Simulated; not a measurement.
# F6CdIr, PBE: a self-consistent calculation at fixed positions

Program: an electronic-structure code (development build), plane waves with its own PAW datasets. The cell is a known structure type with other elements put in, then strained and with its atoms displaced. It was generated, and needn't be a real material.

## Input

Lengths are in Å, energies in eV and positions fractional. Keys for the starting density, mixing and convergence are left out.

```yaml
crystal:
  lattice:
    - [5.131737, -0.010365, 0.005835]
    - [-2.574844, 4.354673, -0.05713]
    - [-2.563351, 1.395905, 4.881408]
  atoms:
    - { symbol: F, position: [0.27428, 0.997657, 0.769817] }
    - { symbol: F, position: [0.907906, 0.418706, 0.711128] }
    - { symbol: F, position: [0.590013, 0.719934, 0.768237] }
    - { symbol: F, position: [0.711816, 0.846645, 0.232237] }
    - { symbol: F, position: [0.057144, 0.551993, 0.198056] }
    - { symbol: F, position: [0.39556, 0.25323, 0.217648] }
    - { symbol: Cd, position: [0.484737, 0.451358, 0.491496] }
    - { symbol: Ir, position: [0.988268, 0.985414, 0.003234] }
kpoints:
  mp_grid: { grid: [4, 4, 4], shift: [0.5, 0.0, 0.0] }
magnetization:
  spin_polarized: false
scf:
  occupations: { method: fermi_dirac }
  lower_state_search: "off"
hamiltonian:
  pseudopotentials: { kind: paw }
  xc: pbe
basis:
  ecutwfc: 420
```

## Result

- Free energy: -25034.4655 eV per cell, -3129.3082 eV per atom (its zero depends on the PAW datasets)
- Energy extrapolated to zero smearing: -25034.3486 eV per cell
- Valence electrons: 79
- k-points at the start of the run: 32
- Spin: not polarised

Electrons near each atom are the smooth valence density's integral over a sphere (radii in Å: F 0.96, Cd 1.40, Ir 1.40). The spheres may overlap, only waves up to 11 Å⁻¹ are summed, and the values aren't ionic charges.

| Atom | Electrons |
|---|---|
| F 1 | 6.60 |
| F 2 | 6.66 |
| F 3 | 6.67 |
| F 4 | 6.70 |
| F 5 | 6.63 |
| F 6 | 6.74 |
| Cd 7 | 19.05 |
| Ir 8 | 15.61 |

Long-wave Fourier components of the smooth valence density, as its integral over the cell times exp(-iG·r), in electrons:

| h k l | d, Å | Re | Im |
|---|---|---|---|
| 0 0 1 | 4.901 | 0.64 | -0.85 |
| 1 -1 -1 | 4.223 | -4.01 | 8.44 |
| 1 0 0 | 4.213 | -5.03 | 0.02 |
| 0 1 0 | 4.198 | -5.69 | 0.39 |
| 1 -1 0 | 3.817 | 25.3 | -5.37 |
| 1 0 -1 | 3.801 | 25.8 | 0.12 |
| 0 1 1 | 3.703 | 23.6 | 9.32 |
| 0 1 -1 | 2.842 | 24.0 | 3.84 |
| 1 0 1 | 2.810 | 20.4 | 0.44 |
| 1 -1 -2 | 2.808 | 21.4 | -6.52 |
| 2 -1 -1 | 2.566 | 9.31 | 0.39 |
| 1 -2 -1 | 2.529 | 5.48 | 0.01 |
| 1 1 0 | 2.520 | 3.01 | 1.08 |
| 1 -1 1 | 2.466 | -1.22 | -2.63 |

This state isn't known to be the ground state.
